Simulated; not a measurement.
# O4C4H2Li2, PBE: a self-consistent calculation at fixed positions

Program: an electronic-structure code (development build), plane waves with its own PAW datasets. The cell comes from a database entry, at a slightly scaled volume.

## Input

Lengths are in Å, energies in eV and positions fractional. Keys for the starting density, mixing and convergence are left out.

```yaml
crystal:
  lattice:
    - [3.360424, 0.0, 0.0]
    - [0.97379, 4.864523, 0.0]
    - [0.443561, 1.66573, 7.320897]
  atoms:
    - { symbol: O, position: [0.89721, 0.81525, 0.71909] }
    - { symbol: O, position: [0.10279, 0.18475, 0.28091] }
    - { symbol: O, position: [0.59625, 0.27147, 0.64509] }
    - { symbol: O, position: [0.40375, 0.72853, 0.35491] }
    - { symbol: C, position: [0.7996, 0.06094, 0.75257] }
    - { symbol: C, position: [0.2004, 0.93906, 0.24743] }
    - { symbol: C, position: [0.9194, 0.10644, 0.93227] }
    - { symbol: C, position: [0.0806, 0.89356, 0.06773] }
    - { symbol: H, position: [0.860289, 0.321404, 0.94742] }
    - { symbol: H, position: [0.139711, 0.678596, 0.05258] }
    - { symbol: Li, position: [0.4499, 0.6788, 0.6228] }
    - { symbol: Li, position: [0.5501, 0.3212, 0.3772] }
kpoints:
  mp_grid: { grid: [6, 4, 3], shift: [0.5, 0.0, 0.0] }
magnetization:
  spin_polarized: false
scf:
  occupations: { method: fermi_dirac }
  lower_state_search: "off"
hamiltonian:
  pseudopotentials: { kind: paw }
  xc: pbe
basis:
  ecutwfc: 420
```

## Result

- Free energy: -3717.4378 eV per cell, -309.7865 eV per atom (its zero depends on the PAW datasets)
- Energy extrapolated to zero smearing: -3717.4378 eV per cell
- Valence electrons: 48
- k-points at the start of the run: 36
- Spin: not polarised

Electrons near each atom are the smooth valence density's integral over a sphere (radii in Å: O 0.95, C 1.06, H 0.66, Li 1.40). The spheres may overlap, only waves up to 11 Å⁻¹ are summed, and the values aren't ionic charges.

| Atom | Electrons |
|---|---|
| O 1 | 5.96 |
| O 2 | 5.96 |
| O 3 | 5.97 |
| O 4 | 5.97 |
| C 5 | 5.52 |
| C 6 | 5.52 |
| C 7 | 4.63 |
| C 8 | 4.63 |
| H 9 | 0.88 |
| H 10 | 0.88 |
| Li 11 | 3.41 |
| Li 12 | 3.41 |

Long-wave Fourier components of the smooth valence density, as its integral over the cell times exp(-iG·r), in electrons:

| h k l | d, Å | Re | Im |
|---|---|---|---|
| 0 0 1 | 7.321 | -4.62 | 0.00 |
| 0 1 0 | 4.743 | 10.7 | 0.00 |
| 0 1 1 | 4.458 | 5.50 | 0.00 |
| 0 0 2 | 3.660 | -11.7 | 0.00 |
| 0 1 -1 | 3.630 | 4.91 | 0.00 |
| 1 0 0 | 3.295 | 2.87 | 0.00 |
| 0 1 2 | 3.270 | -4.13 | 0.00 |
| 1 0 1 | 3.021 | -3.46 | 0.00 |
| 1 0 -1 | 2.988 | 24.0 | 0.00 |
| 1 1 0 | 2.982 | 14.3 | 0.00 |
| 1 1 1 | 2.922 | -14.5 | 0.00 |
| 0 1 -2 | 2.629 | -4.90 | 0.00 |
| 1 1 -1 | 2.625 | 12.4 | 0.00 |
| 1 1 2 | 2.507 | 8.07 | 0.00 |

This state isn't known to be the ground state.
